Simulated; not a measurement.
# YbCs2F6, r2SCAN: a self-consistent calculation at fixed positions

Program: an electronic-structure code (development build), plane waves with its own PAW datasets. The cell is a known structure type with other elements put in, at an estimated volume. It was generated, and needn't be a real material.

## Input

Lengths are in Å, energies in eV and positions fractional. Keys for the starting density, mixing and convergence are left out.

```yaml
crystal:
  lattice:
    - [3.18939383, 5.52418937, 0.0]
    - [-3.18939383, 5.52418937, 0.0]
    - [0.0, 0.0, 4.99122619]
  atoms:
    - { symbol: Yb, position: [0.0, 0.0, 0.0] }
    - { symbol: Cs, position: [0.3333, 0.3334, 0.692] }
    - { symbol: Cs, position: [0.6667, 0.6666, 0.308] }
    - { symbol: F, position: [0.16, 0.68, 0.198] }
    - { symbol: F, position: [0.16, 0.16, 0.198] }
    - { symbol: F, position: [0.68, 0.16, 0.198] }
    - { symbol: F, position: [0.84, 0.32, 0.802] }
    - { symbol: F, position: [0.32, 0.84, 0.802] }
    - { symbol: F, position: [0.84, 0.84, 0.802] }
kpoints:
  mp_grid: { grid: [3, 3, 4], shift: [0.0, 0.0, 0.0] }
magnetization:
  spin_polarized: false
scf:
  occupations: { method: fermi_dirac }
  lower_state_search: standard
hamiltonian:
  pseudopotentials: { kind: paw }
  xc: r2scan
basis:
  ecutwfc: 500
```

## Result

- Free energy: -30046.6788 eV per cell, -3338.5199 eV per atom (its zero depends on the PAW datasets)
- Energy extrapolated to zero smearing: -30046.5222 eV per cell
- Valence electrons: 84
- k-points at the start of the run: 14
- Spin: not polarised

Electrons near each atom are the smooth valence density's integral over a sphere (radii in Å: Yb 1.40, Cs 1.40, F 0.96). The spheres may overlap, only waves up to 11 Å⁻¹ are summed, and the values aren't ionic charges.

| Atom | Electrons |
|---|---|
| Yb 1 | 22.64 |
| Cs 2 | 6.69 |
| Cs 3 | 6.69 |
| F 4 | 6.72 |
| F 5 | 6.72 |
| F 6 | 6.72 |
| F 7 | 6.72 |
| F 8 | 6.72 |
| F 9 | 6.72 |

Long-wave Fourier components of the smooth valence density, as its integral over the cell times exp(-iG·r), in electrons:

| h k l | d, Å | Re | Im |
|---|---|---|---|
| 0 1 0 | 5.524 | 22.9 | 0.00 |
| 1 0 0 | 5.524 | 22.9 | 0.00 |
| 1 1 0 | 5.524 | 22.9 | 0.00 |
| 0 0 1 | 4.991 | 28.6 | 0.00 |
| 0 1 1 | 3.704 | 19.9 | 0.00 |
| 0 1 -1 | 3.704 | 24.2 | 0.00 |
| 1 0 1 | 3.704 | 19.9 | 0.00 |
| 1 0 -1 | 3.704 | 24.2 | 0.00 |
| 1 1 1 | 3.704 | 24.2 | 0.00 |
| 1 1 -1 | 3.704 | 19.9 | 0.00 |
| 1 2 0 | 3.189 | 12.3 | 0.00 |
| 1 -1 0 | 3.189 | 12.3 | 0.00 |
| 2 1 0 | 3.189 | 12.3 | 0.00 |
| 0 2 0 | 2.762 | -2.78 | 0.00 |

This state isn't known to be the ground state.
